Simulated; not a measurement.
# F6CdPd, a composed functional: a self-consistent calculation at fixed positions

Program: an electronic-structure code (development build), plane waves with its own PAW datasets. The cell matches entry 1537401 of the Crystallography Open Database, at 1.024 times its volume per atom.

## Input

Lengths are in Å, energies in eV and positions fractional. Keys for the starting density, mixing and convergence are left out.

```yaml
crystal:
  lattice:
    - [5.120119, 0.0, 0.0]
    - [-2.560059, 4.434154, 0.0]
    - [-2.560059, 1.478051, 4.834551]
  atoms:
    - { symbol: F, position: [0.25, 0.083, 0.751] }
    - { symbol: F, position: [0.917, 0.416, 0.751] }
    - { symbol: F, position: [0.584, 0.75, 0.751] }
    - { symbol: F, position: [0.75, 0.917, 0.249] }
    - { symbol: F, position: [0.083, 0.584, 0.249] }
    - { symbol: F, position: [0.416, 0.25, 0.249] }
    - { symbol: Cd, position: [0.5, 0.5, 0.5] }
    - { symbol: Pd, position: [0.0, 0.0, 0.0] }
kpoints:
  mp_grid: { grid: [3, 3, 2], shift: [0, 0, 0] }
magnetization:
  spin_polarized: false
scf:
  occupations: { method: fermi_dirac }
hamiltonian:
  pseudopotentials: { kind: paw }
  xc:
    exchange: hjs_pbesol
    correlation: pbesol
    exx: { coeff: 0.346, omega: 0.18 }
basis:
  ecutwfc: 420
```

## Result

The hybrid ran on the mesh above. Its free energy and density were then corrected to a 4×4×4 mesh, by adding the change that a PBEsol run showed between the two meshes.

- Free energy: -19965.9091 eV per cell, -2495.7386 eV per atom (its zero depends on the PAW datasets)
- Valence electrons: 80
- k-points at the start of the run: 10
- Spin: not polarised

Electrons near each atom are the smooth valence density's integral over a sphere (radii in Å: F 0.96, Cd 1.40, Pd 1.40). The spheres may overlap, only waves up to 11 Å⁻¹ are summed, and the values aren't ionic charges.

| Atom | Electrons |
|---|---|
| F 1 | 6.67 |
| F 2 | 6.67 |
| F 3 | 6.67 |
| F 4 | 6.67 |
| F 5 | 6.67 |
| F 6 | 6.67 |
| Cd 7 | 18.97 |
| Pd 8 | 16.89 |

Long-wave Fourier components of the smooth valence density, as its integral over the cell times exp(-iG·r), in electrons:

| h k l | d, Å | Re | Im |
|---|---|---|---|
| 0 0 1 | 4.835 | -1.87 | 0.00 |
| 0 1 0 | 4.240 | -2.13 | 0.00 |
| 1 -1 -1 | 4.240 | -2.13 | 0.00 |
| 1 0 0 | 4.240 | -2.13 | 0.00 |
| 0 1 1 | 3.783 | 28.2 | 0.00 |
| 1 -1 0 | 3.783 | 28.2 | 0.00 |
| 1 0 -1 | 3.783 | 28.2 | 0.00 |
| 0 1 -1 | 2.807 | 23.5 | 0.00 |
| 1 0 1 | 2.807 | 23.5 | 0.00 |
| 1 -1 -2 | 2.807 | 23.5 | 0.00 |
| 1 -2 -1 | 2.560 | 7.07 | 0.00 |
| 1 1 0 | 2.560 | 7.07 | 0.00 |
| 2 -1 -1 | 2.560 | 7.07 | 0.00 |
| 0 1 2 | 2.428 | -2.22 | 0.00 |

This state isn't known to be the ground state.
